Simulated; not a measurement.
# Pd4Ti3Ge3O2Ag2, PBE: a self-consistent calculation at fixed positions

Program: an electronic-structure code (development build), plane waves with its own PAW datasets. The cell is a stack of two films. It was generated, and needn't be a real material.

## Input

Lengths are in Å, energies in eV and positions fractional. Keys for the starting density, mixing and convergence are left out.

```yaml
crystal:
  lattice:
    - [5.734092, -0.03949, 0.032537]
    - [-2.90559, 5.450097, -0.044759]
    - [0.04278, -0.03838, 7.553871]
  atoms:
    - { symbol: Pd, position: [0.248238, 0.244629, 0.462014] }
    - { symbol: Pd, position: [0.759393, 0.029825, 0.479484] }
    - { symbol: Pd, position: [0.999905, 0.476682, 0.470836] }
    - { symbol: Ti, position: [0.599124, 0.246451, 0.174367] }
    - { symbol: Ti, position: [0.421591, 0.647792, 0.148232] }
    - { symbol: Ti, position: [0.003364, 0.852646, 0.132072] }
    - { symbol: Ge, position: [0.328222, 0.891862, 0.461318] }
    - { symbol: Ge, position: [0.67001, 0.583461, 0.480648] }
    - { symbol: Ge, position: [0.007938, 0.248965, 0.171857] }
    - { symbol: Pd, position: [0.206096, 0.191169, 0.740379] }
    - { symbol: O, position: [0.395617, 0.525339, 0.827426] }
    - { symbol: O, position: [0.153674, 0.021043, 0.92631] }
    - { symbol: Ag, position: [0.88984, 0.553465, 0.8392] }
    - { symbol: Ag, position: [0.666403, 0.049174, 0.912877] }
kpoints:
  mp_grid: { grid: [4, 4, 3], shift: [0.0, 0.5, 0.5] }
magnetization:
  spin_polarized: false
scf:
  occupations: { method: fermi_dirac }
  lower_state_search: "off"
hamiltonian:
  pseudopotentials: { kind: paw }
  xc: pbe
basis:
  ecutwfc: 420
```

## Result

- Free energy: -64583.5432 eV per cell, -4613.1102 eV per atom (its zero depends on the PAW datasets)
- Energy extrapolated to zero smearing: -64583.3558 eV per cell
- Valence electrons: 200
- k-points at the start of the run: 24
- Spin: not polarised

Electrons near each atom are the smooth valence density's integral over a sphere (radii in Å: Pd 1.40, Ti 1.40, Ge 1.40, O 0.95, Ag 1.40). The spheres may overlap, only waves up to 11 Å⁻¹ are summed, and the values aren't ionic charges.

| Atom | Electrons |
|---|---|
| Pd 1 | 18.10 |
| Pd 2 | 17.67 |
| Pd 3 | 17.72 |
| Ti 4 | 10.90 |
| Ti 5 | 10.69 |
| Ti 6 | 11.20 |
| Ge 7 | 13.32 |
| Ge 8 | 13.15 |
| Ge 9 | 13.35 |
| Pd 10 | 18.43 |
| O 11 | 5.47 |
| O 12 | 5.85 |
| Ag 13 | 17.92 |
| Ag 14 | 18.13 |

Long-wave Fourier components of the smooth valence density, as its integral over the cell times exp(-iG·r), in electrons:

| h k l | d, Å | Re | Im |
|---|---|---|---|
| 0 0 1 | 7.553 | -18.5 | -3.34 |
| 0 1 0 | 5.430 | 5.33 | -27.1 |
| 1 -1 0 | 5.099 | 1.33 | 7.68 |
| 1 0 0 | 5.041 | 17.4 | 2.33 |
| 0 1 -1 | 4.430 | 5.58 | 7.20 |
| 0 1 1 | 4.388 | 10.3 | 3.08 |
| 1 -1 1 | 4.256 | 5.70 | 3.33 |
| 1 0 1 | 4.203 | 0.30 | 14.0 |
| 1 -1 -1 | 4.198 | -16.5 | -9.27 |
| 1 0 -1 | 4.183 | -1.95 | 8.13 |
| 0 0 2 | 3.777 | 30.7 | 21.9 |
| 0 1 -2 | 3.115 | 13.8 | 10.8 |
| 0 1 2 | 3.086 | 9.95 | 9.28 |
| 1 -2 0 | 3.080 | -14.7 | 28.1 |

This state isn't known to be the ground state.
